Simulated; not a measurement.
# Sc6Sb2Fe, PBEsol: a self-consistent calculation at fixed positions

Program: an electronic-structure code (development build), plane waves with its own PAW datasets. The cell is strained, with displaced atoms. It was generated, and needn't be a real material.

## Input

Lengths are in Å, energies in eV and positions fractional. Keys for the starting density, mixing and convergence are left out.

```yaml
crystal:
  lattice:
    - [3.959848, 6.618102, -0.07852]
    - [-3.998043, 6.640154, -0.10729]
    - [0.014929, -0.055668, 4.077622]
  atoms:
    - { symbol: Sc, position: [0.243147, 0.775685, 0.956172] }
    - { symbol: Sc, position: [0.756742, 0.029943, 0.032265] }
    - { symbol: Sc, position: [0.015591, 0.242219, 0.988047] }
    - { symbol: Sb, position: [0.345498, 0.331568, 0.021861] }
    - { symbol: Sb, position: [0.688913, 0.669957, 0.990643] }
    - { symbol: Sc, position: [0.607202, 0.380788, 0.532089] }
    - { symbol: Sc, position: [0.365183, 0.000508, 0.539752] }
    - { symbol: Sc, position: [0.982181, 0.616621, 0.552944] }
    - { symbol: Fe, position: [0.013165, 0.992844, 0.491276] }
kpoints:
  mp_grid: { grid: [3, 3, 5], shift: [0.0, 0.5, 0.5] }
magnetization:
  spin_polarized: false
scf:
  occupations: { method: fermi_dirac, width: 0.1067 }
  lower_state_search: "off"
hamiltonian:
  pseudopotentials: { kind: paw }
  xc: pbesol
basis:
  ecutwfc: 420
```

## Result

- Free energy: -29937.4307 eV per cell, -3326.3812 eV per atom (its zero depends on the PAW datasets)
- Energy extrapolated to zero smearing: -29937.2440 eV per cell
- Valence electrons: 112
- k-points at the start of the run: 23
- Spin: not polarised

Electrons near each atom are the smooth valence density's integral over a sphere (radii in Å: Sc 1.40, Sb 1.40, Fe 1.40). The spheres may overlap, only waves up to 11 Å⁻¹ are summed, and the values aren't ionic charges.

| Atom | Electrons |
|---|---|
| Sc 1 | 9.53 |
| Sc 2 | 9.53 |
| Sc 3 | 9.52 |
| Sb 4 | 13.25 |
| Sb 5 | 13.25 |
| Sc 6 | 9.40 |
| Sc 7 | 9.45 |
| Sc 8 | 9.41 |
| Fe 9 | 15.61 |

Long-wave Fourier components of the smooth valence density, as its integral over the cell times exp(-iG·r), in electrons:

| h k l | d, Å | Re | Im |
|---|---|---|---|
| 0 1 0 | 6.839 | 8.99 | -1.35 |
| 1 0 0 | 6.806 | 8.55 | -0.95 |
| 1 1 0 | 6.627 | 7.37 | -1.21 |
| 0 0 1 | 4.076 | 8.99 | 5.67 |
| 1 -1 0 | 3.979 | 18.1 | -9.47 |
| 1 2 0 | 3.872 | 23.3 | -6.83 |
| 2 1 0 | 3.854 | 10.9 | -3.87 |
| 0 1 -1 | 3.533 | -6.76 | 0.52 |
| 1 1 -1 | 3.516 | -15.7 | 1.75 |
| 1 0 -1 | 3.510 | -12.6 | 1.14 |
| 1 0 1 | 3.485 | -8.99 | 2.08 |
| 0 1 1 | 3.470 | -14.5 | -4.15 |
| 1 1 1 | 3.430 | -8.30 | 0.64 |
| 0 2 0 | 3.420 | 2.85 | 0.15 |

This state isn't known to be the ground state.
